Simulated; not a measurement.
# Ge2O8Zn2Li4, r2SCAN: a self-consistent calculation at fixed positions

Program: an electronic-structure code (development build), plane waves with its own PAW datasets. The cell is a slab in vacuum. It was generated, and needn't be a real material.

## Input

Lengths are in Å, energies in eV and positions fractional. Keys for the starting density, mixing and convergence are left out.

```yaml
crystal:
  lattice:
    - [7.412484, 0.0, 0.0]
    - [-0.023103, -6.524354, 0.0]
    - [0.0, 0.0, 20.44643595]
  atoms:
    - { symbol: Ge, position: [0.99703, 0.524947, 0.47778815] }
    - { symbol: Ge, position: [0.552562, 0.004922, 0.51573679] }
    - { symbol: O, position: [0.823956, 0.471492, 0.55009092] }
    - { symbol: O, position: [0.383475, 0.979252, 0.58380031] }
    - { symbol: O, position: [0.092774, 0.280177, 0.48876097] }
    - { symbol: O, position: [0.532935, 0.216617, 0.46468339] }
    - { symbol: O, position: [0.111754, 0.718419, 0.49944528] }
    - { symbol: O, position: [0.522131, 0.786217, 0.46333467] }
    - { symbol: Zn, position: [0.977399, 0.002479, 0.49008122] }
    - { symbol: Zn, position: [0.543042, 0.492912, 0.51547444] }
    - { symbol: Li, position: [0.309305, 0.27564, 0.42943987] }
    - { symbol: Li, position: [0.224, 0.253988, 0.58427963] }
    - { symbol: Li, position: [0.293656, 0.758772, 0.42737256] }
    - { symbol: Li, position: [0.216548, 0.766749, 0.57646663] }
    - { symbol: O, position: [0.754431, 0.976589, 0.56627087] }
    - { symbol: O, position: [0.82262, 0.500249, 0.41572037] }
kpoints:
  mp_grid: { grid: [3, 3, 1], shift: [0.5, 0.0, 0.0] }
magnetization:
  spin_polarized: false
scf:
  occupations: { method: fermi_dirac }
  lower_state_search: "off"
hamiltonian:
  pseudopotentials: { kind: paw }
  xc: r2scan
efield:
  axis: 3
  dipole_correction: true
  amplitude: 0.103
basis:
  ecutwfc: 500
```

## Result

- Free energy: -20622.4164 eV per cell, -1288.9010 eV per atom (its zero depends on the PAW datasets)
- Energy extrapolated to zero smearing: -20622.3472 eV per cell
- Valence electrons: 112
- k-points at the start of the run: 5
- Spin: not polarised

Electrons near each atom are the smooth valence density's integral over a sphere (radii in Å: Ge 1.40, O 0.95, Zn 1.40, Li 1.40). The spheres may overlap, only waves up to 11 Å⁻¹ are summed, and the values aren't ionic charges.

| Atom | Electrons |
|---|---|
| Ge 1 | 15.06 |
| Ge 2 | 14.47 |
| O 3 | 5.51 |
| O 4 | 5.64 |
| O 5 | 5.76 |
| O 6 | 5.74 |
| O 7 | 5.95 |
| O 8 | 5.69 |
| Zn 9 | 11.02 |
| Zn 10 | 10.95 |
| Li 11 | 3.12 |
| Li 12 | 2.50 |
| Li 13 | 3.10 |
| Li 14 | 3.50 |
| O 15 | 5.54 |
| O 16 | 5.53 |

Long-wave Fourier components of the smooth valence density, as its integral over the cell times exp(-iG·r), in electrons:

| h k l | d, Å | Re | Im |
|---|---|---|---|
| 0 0 1 | 20.446 | -107 | 1.30 |
| 0 0 2 | 10.223 | 92.0 | -1.96 |
| 1 0 0 | 7.412 | -1.01 | 7.40 |
| 1 0 1 | 6.969 | 1.29 | -11.2 |
| 1 0 -1 | 6.969 | -0.09 | -3.16 |
| 0 0 3 | 6.816 | -71.8 | 1.51 |
| 0 1 0 | 6.524 | 0.44 | 1.53 |
| 0 1 1 | 6.216 | -0.54 | 6.16 |
| 0 1 -1 | 6.216 | 0.04 | -8.97 |
| 1 0 2 | 6.001 | 0.08 | 13.7 |
| 1 0 -2 | 6.001 | 0.93 | -0.64 |
| 0 1 2 | 5.500 | 0.29 | -11.8 |
| 0 1 -2 | 5.500 | -0.78 | 13.9 |
| 0 0 4 | 5.112 | 50.6 | 0.13 |

This state isn't known to be the ground state.
